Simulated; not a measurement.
# Pd6Nd3Si6, PBE: a self-consistent calculation at fixed positions

Program: an electronic-structure code (development build), plane waves with its own PAW datasets. The cell is a slab in vacuum. It was generated, and needn't be a real material.

## Input

Lengths are in Å, energies in eV and positions fractional. Keys for the starting density, mixing and convergence are left out.

```yaml
crystal:
  lattice:
    - [5.97307, 0.0, 0.0]
    - [0.034996, -5.660255, 0.0]
    - [0.0, 0.0, 18.868912]
  atoms:
    - { symbol: Pd, position: [0.306608, 0.734258, 0.118492] }
    - { symbol: Pd, position: [0.76496, 0.99762, 0.256211] }
    - { symbol: Pd, position: [0.798684, 0.460573, 0.002437] }
    - { symbol: Pd, position: [0.788494, 0.749457, 0.108243] }
    - { symbol: Pd, position: [0.257348, 0.986435, 0.257946] }
    - { symbol: Pd, position: [0.796396, 0.252541, 0.385146] }
    - { symbol: Nd, position: [0.564924, 0.187475, 0.126556] }
    - { symbol: Nd, position: [0.014672, 0.469081, 0.241497] }
    - { symbol: Nd, position: [0.571921, 0.744877, 0.396795] }
    - { symbol: Si, position: [0.108825, 0.41902, 0.076844] }
    - { symbol: Si, position: [0.557692, 0.672816, 0.2141] }
    - { symbol: Si, position: [0.051553, 0.942993, 0.360015] }
    - { symbol: Si, position: [0.546989, 0.747136, 0.011593] }
    - { symbol: Si, position: [0.067025, 0.026094, 0.152874] }
    - { symbol: Si, position: [0.554096, 0.337223, 0.288215] }
kpoints:
  mp_grid: { grid: [3, 3, 1], shift: [0.5, 0.0, 0.0] }
magnetization:
  spin_polarized: false
scf:
  occupations: { method: fermi_dirac }
  lower_state_search: "off"
hamiltonian:
  pseudopotentials: { kind: paw }
  xc: pbe
basis:
  ecutwfc: 420
```

## Result

- Free energy: -67644.0017 eV per cell, -4509.6001 eV per atom (its zero depends on the PAW datasets)
- Energy extrapolated to zero smearing: -67642.9551 eV per cell
- Valence electrons: 174
- k-points at the start of the run: 5
- Spin: not polarised

Electrons near each atom are the smooth valence density's integral over a sphere (radii in Å: Pd 1.40, Nd 1.40, Si 1.40). The spheres may overlap, only waves up to 11 Å⁻¹ are summed, and the values aren't ionic charges.

| Atom | Electrons |
|---|---|
| Pd 1 | 17.72 |
| Pd 2 | 17.58 |
| Pd 3 | 17.44 |
| Pd 4 | 17.60 |
| Pd 5 | 17.55 |
| Pd 6 | 17.36 |
| Nd 7 | 11.56 |
| Nd 8 | 11.53 |
| Nd 9 | 11.46 |
| Si 10 | 3.46 |
| Si 11 | 3.73 |
| Si 12 | 3.38 |
| Si 13 | 3.45 |
| Si 14 | 3.76 |
| Si 15 | 3.59 |

Long-wave Fourier components of the smooth valence density, as its integral over the cell times exp(-iG·r), in electrons:

| h k l | d, Å | Re | Im |
|---|---|---|---|
| 0 0 1 | 18.869 | 36.2 | -118 |
| 0 0 2 | 9.434 | -22.2 | -19.2 |
| 0 0 3 | 6.290 | 9.61 | -17.6 |
| 1 0 0 | 5.973 | -1.01 | 38.2 |
| 1 0 1 | 5.694 | 14.8 | 3.08 |
| 1 0 -1 | 5.694 | -13.9 | 3.32 |
| 0 1 0 | 5.660 | 7.65 | 13.9 |
| 0 1 1 | 5.422 | -8.30 | -4.49 |
| 0 1 -1 | 5.422 | -25.9 | 40.1 |
| 1 0 2 | 5.047 | -20.9 | 23.4 |
| 1 0 -2 | 5.047 | 9.59 | 14.8 |
| 0 1 2 | 4.854 | -10.1 | 6.57 |
| 0 1 -2 | 4.854 | -60.7 | 0.51 |
| 0 0 4 | 4.717 | -7.13 | -5.75 |

This state isn't known to be the ground state.
